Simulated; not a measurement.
# S7Br8Nb4Se, PBE: a self-consistent calculation at fixed positions

Program: an electronic-structure code (development build), plane waves with its own PAW datasets. The cell is a crystal's, with a point defect. It was generated, and needn't be a real material.

## Input

Lengths are in Å, energies in eV and positions fractional. Keys for the starting density, mixing and convergence are left out.

```yaml
crystal:
  lattice:
    - [-7.127059, 0.018047, 3.172223]
    - [-0.300911, -5.92267, 3.359954]
    - [5.979581, 5.69925, 6.513164]
  atoms:
    - { symbol: S, position: [0.252451, 0.589372, 0.591953] }
    - { symbol: S, position: [0.762394, 0.094725, 0.094139] }
    - { symbol: S, position: [0.247939, 0.89728, 0.903269] }
    - { symbol: S, position: [0.745203, 0.409646, 0.422988] }
    - { symbol: Br, position: [0.096493, 0.908193, 0.322899] }
    - { symbol: Br, position: [0.591949, 0.396786, 0.8345] }
    - { symbol: Br, position: [0.107053, 0.448362, 0.884036] }
    - { symbol: Br, position: [0.607646, 0.969802, 0.365983] }
    - { symbol: Br, position: [0.396027, 0.56659, 0.172023] }
    - { symbol: Br, position: [0.904089, 0.080894, 0.673217] }
    - { symbol: Br, position: [0.401553, 0.027286, 0.624464] }
    - { symbol: Br, position: [0.883668, 0.544071, 0.13481] }
    - { symbol: Nb, position: [0.059928, 0.791124, 0.061031] }
    - { symbol: Nb, position: [0.566851, 0.294747, 0.565979] }
    - { symbol: Nb, position: [0.429241, 0.693508, 0.425078] }
    - { symbol: Nb, position: [0.95117, 0.17075, 0.941948] }
    - { symbol: S, position: [0.253385, 0.383598, 0.40875] }
    - { symbol: Se, position: [0.770881, 0.929657, 0.903513] }
    - { symbol: S, position: [0.240921, 0.126348, 0.100208] }
    - { symbol: S, position: [0.753754, 0.597246, 0.591412] }
kpoints:
  mp_grid: { grid: [3, 3, 2], shift: [0.5, 0.0, 0.5] }
magnetization:
  spin_polarized: false
scf:
  occupations: { method: fermi_dirac }
  lower_state_search: "off"
hamiltonian:
  pseudopotentials: { kind: paw }
  xc: pbe
basis:
  ecutwfc: 420
```

## Result

- Free energy: -52271.2722 eV per cell, -2613.5636 eV per atom (its zero depends on the PAW datasets)
- Energy extrapolated to zero smearing: -52271.2463 eV per cell
- Valence electrons: 166
- k-points at the start of the run: 9
- Spin: not polarised

Electrons near each atom are the smooth valence density's integral over a sphere (radii in Å: S 1.32, Br 1.40, Nb 1.40, Se 1.40). The spheres may overlap, only waves up to 11 Å⁻¹ are summed, and the values aren't ionic charges.

| Atom | Electrons |
|---|---|
| S 1 | 5.21 |
| S 2 | 5.36 |
| S 3 | 5.11 |
| S 4 | 5.47 |
| Br 5 | 6.11 |
| Br 6 | 6.06 |
| Br 7 | 6.11 |
| Br 8 | 6.06 |
| Br 9 | 6.11 |
| Br 10 | 6.09 |
| Br 11 | 6.08 |
| Br 12 | 6.05 |
| Nb 13 | 11.18 |
| Nb 14 | 11.10 |
| Nb 15 | 11.07 |
| Nb 16 | 11.42 |
| S 17 | 5.28 |
| Se 18 | 15.46 |
| S 19 | 5.19 |
| S 20 | 5.46 |

Long-wave Fourier components of the smooth valence density, as its integral over the cell times exp(-iG·r), in electrons:

| h k l | d, Å | Re | Im |
|---|---|---|---|
| 0 0 1 | 10.046 | 8.72 | 4.17 |
| 1 0 0 | 7.370 | 2.92 | 8.61 |
| 1 0 -1 | 6.732 | 57.7 | 5.90 |
| 0 1 0 | 6.558 | 10.0 | 2.11 |
| 0 1 -1 | 5.868 | 7.13 | -4.00 |
| 1 1 -1 | 5.507 | 4.54 | 9.28 |
| 1 1 0 | 5.468 | 27.0 | 13.1 |
| 1 0 1 | 5.378 | 27.1 | 7.58 |
| 0 1 1 | 5.179 | 35.8 | 9.96 |
| 0 0 2 | 5.023 | 32.6 | 8.70 |
| 1 0 -2 | 4.686 | 9.12 | 3.17 |
| 1 -1 0 | 4.477 | 1.80 | 7.87 |
| 1 1 -2 | 4.372 | 2.48 | 3.63 |
| 1 1 1 | 4.314 | -6.35 | 8.11 |

This state isn't known to be the ground state.
